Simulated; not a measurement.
# Sc2Ni4, r2SCAN: a self-consistent calculation at fixed positions

Program: an electronic-structure code (development build), plane waves with its own PAW datasets. The cell is a known structure type with other elements put in, at an estimated volume. It was generated, and needn't be a real material.

## Input

Lengths are in Å, energies in eV and positions fractional. Keys for the starting density, mixing and convergence are left out.

```yaml
crystal:
  lattice:
    - [0.0, 3.497482, 3.497482]
    - [3.497482, 0.0, 3.497482]
    - [3.497482, 3.497482, 0.0]
  atoms:
    - { symbol: Sc, position: [0.0, 0.0, 0.0] }
    - { symbol: Sc, position: [0.25, 0.25, 0.25] }
    - { symbol: Ni, position: [0.625, 0.625, 0.625] }
    - { symbol: Ni, position: [0.125, 0.625, 0.625] }
    - { symbol: Ni, position: [0.625, 0.625, 0.125] }
    - { symbol: Ni, position: [0.625, 0.125, 0.625] }
kpoints:
  mp_grid: { grid: [5, 5, 5], shift: [0.0, 0.0, 0.0] }
magnetization:
  spin_polarized: false
scf:
  occupations: { method: fermi_dirac }
  lower_state_search: "off"
hamiltonian:
  pseudopotentials: { kind: paw }
  xc: r2scan
basis:
  ecutwfc: 500
```

## Result

- Free energy: -27665.2512 eV per cell, -4610.8752 eV per atom (its zero depends on the PAW datasets)
- Energy extrapolated to zero smearing: -27665.1757 eV per cell
- Valence electrons: 94
- k-points at the start of the run: 10
- Spin: not polarised

Electrons near each atom are the smooth valence density's integral over a sphere (radii in Å: Sc 1.40, Ni 1.38). The spheres may overlap, only waves up to 11 Å⁻¹ are summed, and the values aren't ionic charges.

| Atom | Electrons |
|---|---|
| Sc 1 | 9.43 |
| Sc 2 | 9.43 |
| Ni 3 | 17.89 |
| Ni 4 | 17.89 |
| Ni 5 | 17.89 |
| Ni 6 | 17.89 |

Long-wave Fourier components of the smooth valence density, as its integral over the cell times exp(-iG·r), in electrons:

| h k l | d, Å | Re | Im |
|---|---|---|---|
| 0 0 1 | 4.038 | -13.9 | 13.9 |
| 0 1 0 | 4.038 | -13.9 | 13.9 |
| 1 0 0 | 4.038 | -13.9 | 13.9 |
| 1 1 1 | 4.038 | -13.9 | -13.9 |
| 0 1 -1 | 2.473 | 10.4 | 0.00 |
| 1 0 -1 | 2.473 | 10.4 | 0.00 |
| 1 1 2 | 2.473 | 10.4 | 0.00 |
| 1 2 1 | 2.473 | 10.4 | 0.00 |
| 1 -1 0 | 2.473 | 10.4 | 0.00 |
| 2 1 1 | 2.473 | 10.4 | 0.00 |
| 0 1 2 | 2.109 | 19.8 | 19.8 |
| 0 2 1 | 2.109 | 19.8 | 19.8 |
| 1 0 2 | 2.109 | 19.8 | 19.8 |
| 1 1 -1 | 2.109 | 19.8 | -19.8 |

This state isn't known to be the ground state.
